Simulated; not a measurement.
# F6Pd2, r2SCAN0: a self-consistent calculation at fixed positions

Program: an electronic-structure code (development build), plane waves with its own PAW datasets. The cell is a known structure type with other elements put in, then strained and with its atoms displaced. It was generated, and needn't be a real material.

## Input

Lengths are in Å, energies in eV and positions fractional. Keys for the starting density, mixing and convergence are left out.

```yaml
crystal:
  lattice:
    - [2.524951, 4.402104, -0.016117]
    - [-2.542287, 4.412113, -0.02738]
    - [0.015941, -2.960731, 4.56439]
  atoms:
    - { symbol: F, position: [0.230317, 0.650561, 0.822403] }
    - { symbol: F, position: [0.907219, 0.280732, 0.787144] }
    - { symbol: F, position: [0.64065, 0.92322, 0.792145] }
    - { symbol: F, position: [0.779937, 0.34829, 0.231129] }
    - { symbol: F, position: [0.061737, 0.744123, 0.199643] }
    - { symbol: F, position: [0.345359, 0.129346, 0.227929] }
    - { symbol: Pd, position: [0.465915, 0.511026, 0.492907] }
    - { symbol: Pd, position: [0.963315, 0.018154, 0.963483] }
kpoints:
  mp_grid: { grid: [3, 3, 2], shift: [0, 0, 0] }
magnetization:
  spin_polarized: false
scf:
  occupations: { method: gaussian, width: 0.0111 }
hamiltonian:
  pseudopotentials: { kind: paw }
  xc: r2scan0
basis:
  ecutwfc: 500
```

## Result

The hybrid ran on the mesh above. Its free energy and density were then corrected to a 4×4×4 mesh, by adding the change that an r2SCAN run showed between the two meshes.

- Free energy: -18815.1524 eV per cell, -2351.8941 eV per atom (its zero depends on the PAW datasets)
- Valence electrons: 78
- k-points at the start of the run: 10
- Spin: not polarised

Electrons near each atom are the smooth valence density's integral over a sphere (radii in Å: F 0.96, Pd 1.40). The spheres may overlap, only waves up to 11 Å⁻¹ are summed, and the values aren't ionic charges.

| Atom | Electrons |
|---|---|
| F 1 | 6.89 |
| F 2 | 6.77 |
| F 3 | 6.96 |
| F 4 | 6.85 |
| F 5 | 6.71 |
| F 6 | 6.77 |
| Pd 7 | 16.94 |
| Pd 8 | 19.49 |

Long-wave Fourier components of the smooth valence density, as the integral over the cell of the density times exp(-iG·r), in electrons:

| h k l | d, Å | Re | Im |
|---|---|---|---|
| 0 0 1 | 4.550 | 8.95 | 1.83 |
| 1 1 -1 | 4.206 | 1.66 | -1.27 |
| 0 1 0 | 4.177 | 0.73 | -2.14 |
| 1 0 0 | 4.174 | 5.19 | 0.82 |
| 0 1 -1 | 3.713 | 29.6 | -4.04 |
| 1 0 -1 | 3.691 | 30.9 | 2.05 |
| 1 1 0 | 3.686 | 27.2 | 4.64 |
| 1 1 -2 | 2.711 | 20.1 | -3.04 |
| 1 0 1 | 2.692 | 18.1 | 5.21 |
| 0 1 1 | 2.685 | 16.3 | 3.20 |
| 1 2 -1 | 2.546 | 8.46 | -0.37 |
| 2 1 -1 | 2.537 | 3.26 | 3.64 |
| 1 -1 0 | 2.534 | 4.48 | 5.48 |
| 0 1 -2 | 2.329 | -1.87 | 0.19 |

This state isn't known to be the ground state.
